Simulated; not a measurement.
# CaLi2C2O6, a composed functional: a self-consistent calculation at fixed positions

Program: an electronic-structure code (development build), plane waves with its own PAW datasets. The cell is a slab in vacuum. It was generated, and needn't be a real material.

## Input

Lengths are in Å, energies in eV and positions fractional. Keys for the starting density, mixing and convergence are left out.

```yaml
crystal:
  lattice:
    - [4.725549, 0.0, 0.0]
    - [2.408455, 4.168532, 0.0]
    - [0.0, 0.0, 21.89369463]
  atoms:
    - { symbol: Ca, position: [0.900995, 0.91648, 0.45082638] }
    - { symbol: Li, position: [0.855617, 0.95298, 0.61176037] }
    - { symbol: Li, position: [0.527073, 0.59883, 0.54326963] }
    - { symbol: C, position: [0.554608, 0.559006, 0.3898178] }
    - { symbol: C, position: [0.219732, 0.277818, 0.51256133] }
    - { symbol: O, position: [0.700082, 0.300589, 0.38823964] }
    - { symbol: O, position: [0.700952, 0.70335, 0.39216134] }
    - { symbol: O, position: [0.282477, 0.719912, 0.39178125] }
    - { symbol: O, position: [0.069124, 0.537515, 0.51228585] }
    - { symbol: O, position: [0.493231, 0.125936, 0.51052187] }
    - { symbol: O, position: [0.089732, 0.12427, 0.51475608] }
kpoints:
  mp_grid: { grid: [5, 4, 1], shift: [0.5, 0.5, 0.0] }
magnetization:
  spin_polarized: false
scf:
  occupations: { method: fermi_dirac }
  lower_state_search: "off"
hamiltonian:
  pseudopotentials: { kind: paw }
  xc: { exchange: rpbe, correlation: none }
efield:
  axis: 3
  dipole_correction: true
  amplitude: 0.189
basis:
  ecutwfc: 420
```

## Result

- Free energy: -6059.9741 eV per cell, -550.9067 eV per atom (its zero depends on the PAW datasets)
- Energy extrapolated to zero smearing: -6059.9107 eV per cell
- Valence electrons: 60
- k-points at the start of the run: 10
- Spin: not polarised

Electrons near each atom are the smooth valence density's integral over a sphere (radii in Å: Ca 1.40, Li 1.40, C 1.06, O 0.95). The spheres may overlap, only waves up to 11 Å⁻¹ are summed, and the values aren't ionic charges.

| Atom | Electrons |
|---|---|
| Ca 1 | 9.25 |
| Li 2 | 2.22 |
| Li 3 | 2.42 |
| C 4 | 8.19 |
| C 5 | 8.31 |
| O 6 | 6.34 |
| O 7 | 6.07 |
| O 8 | 6.26 |
| O 9 | 6.41 |
| O 10 | 6.33 |
| O 11 | 6.24 |

Long-wave Fourier components of the smooth valence density, as its integral over the cell times exp(-iG·r), in electrons:

| h k l | d, Å | Re | Im |
|---|---|---|---|
| 0 0 1 | 21.894 | -53.1 | -12.6 |
| 0 0 2 | 10.947 | 35.8 | 19.1 |
| 0 0 3 | 7.298 | -16.1 | -16.4 |
| 0 0 4 | 5.473 | 2.20 | 6.04 |
| 0 0 5 | 4.379 | 1.71 | 6.85 |
| 0 1 0 | 4.168 | 1.82 | 2.66 |
| 1 1 0 | 4.130 | 3.83 | 3.84 |
| 0 1 1 | 4.095 | 2.22 | 2.14 |
| 0 1 -1 | 4.095 | -7.40 | -4.22 |
| 1 0 0 | 4.092 | 2.78 | 3.97 |
| 1 1 1 | 4.059 | -3.38 | -9.99 |
| 1 1 -1 | 4.059 | 0.19 | 1.66 |
| 1 0 1 | 4.022 | 0.67 | 1.07 |
| 1 0 -1 | 4.022 | -8.16 | -5.23 |

This state isn't known to be the ground state.
